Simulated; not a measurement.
# Sb2Ag6S6, r2SCAN: a self-consistent calculation at fixed positions

Program: an electronic-structure code (development build), plane waves with its own PAW datasets. The cell is a slab in vacuum. It was generated, and needn't be a real material.

## Input

Lengths are in Å, energies in eV and positions fractional. Keys for the starting density, mixing and convergence are left out.

```yaml
crystal:
  lattice:
    - [11.077067, 0.0, 0.0]
    - [-0.032454, 7.011416, 0.0]
    - [0.0, 0.0, 20.7425224]
  atoms:
    - { symbol: Sb, position: [0.957044, 0.009999, 0.40978623] }
    - { symbol: Sb, position: [0.441318, 0.483557, 0.42106492] }
    - { symbol: Ag, position: [0.8674, 0.695627, 0.54797255] }
    - { symbol: Ag, position: [0.240447, 0.135298, 0.48617959] }
    - { symbol: Ag, position: [0.766914, 0.381485, 0.44695212] }
    - { symbol: Ag, position: [0.642348, 0.908287, 0.45501528] }
    - { symbol: Ag, position: [0.580774, 0.199306, 0.54919134] }
    - { symbol: Ag, position: [0.195296, 0.603189, 0.50393069] }
    - { symbol: S, position: [0.769101, 0.044405, 0.56615234] }
    - { symbol: S, position: [0.125469, 0.991367, 0.5715664] }
    - { symbol: S, position: [0.950649, 0.432757, 0.50822159] }
    - { symbol: S, position: [0.438365, 0.95086, 0.50992903] }
    - { symbol: S, position: [0.605757, 0.570363, 0.54418651] }
    - { symbol: S, position: [0.288032, 0.502847, 0.59021377] }
kpoints:
  mp_grid: { grid: [2, 3, 1], shift: [0.5, 0.5, 0.0] }
magnetization:
  spin_polarized: false
scf:
  occupations: { method: fermi_dirac }
  lower_state_search: "off"
hamiltonian:
  pseudopotentials: { kind: paw }
  xc: r2scan
efield:
  axis: 3
  dipole_correction: true
basis:
  ecutwfc: 500
```

## Result

- Free energy: -64042.6408 eV per cell, -4574.4743 eV per atom (its zero depends on the PAW datasets)
- Energy extrapolated to zero smearing: -64042.2838 eV per cell
- Valence electrons: 180
- k-points at the start of the run: 3
- Spin: not polarised

Electrons near each atom are the smooth valence density's integral over a sphere (radii in Å: Sb 1.40, Ag 1.40, S 1.32). The spheres may overlap, only waves up to 11 Å⁻¹ are summed, and the values aren't ionic charges.

| Atom | Electrons |
|---|---|
| Sb 1 | 12.71 |
| Sb 2 | 12.72 |
| Ag 3 | 17.99 |
| Ag 4 | 17.89 |
| Ag 5 | 17.86 |
| Ag 6 | 17.84 |
| Ag 7 | 18.01 |
| Ag 8 | 17.99 |
| S 9 | 5.08 |
| S 10 | 4.94 |
| S 11 | 5.25 |
| S 12 | 5.10 |
| S 13 | 4.96 |
| S 14 | 5.08 |

Long-wave Fourier components of the smooth valence density, as its integral over the cell times exp(-iG·r), in electrons:

| h k l | d, Å | Re | Im |
|---|---|---|---|
| 0 0 1 | 20.742 | -168 | -5.62 |
| 1 0 0 | 11.077 | -6.46 | 17.3 |
| 0 0 2 | 10.371 | 135 | 9.02 |
| 1 0 1 | 9.771 | 9.65 | -14.9 |
| 1 0 -1 | 9.771 | 3.26 | -15.7 |
| 1 0 2 | 7.571 | -11.2 | 8.14 |
| 1 0 -2 | 7.571 | -1.22 | 10.9 |
| 0 1 0 | 7.011 | -0.33 | -6.68 |
| 0 0 3 | 6.914 | -91.4 | -9.01 |
| 0 1 1 | 6.642 | -3.03 | 4.12 |
| 0 1 -1 | 6.642 | 4.40 | 7.80 |
| 1 -1 0 | 5.937 | 3.02 | -9.09 |
| 1 1 0 | 5.912 | -0.10 | 22.3 |
| 1 0 3 | 5.865 | 9.75 | 2.53 |

This state isn't known to be the ground state.
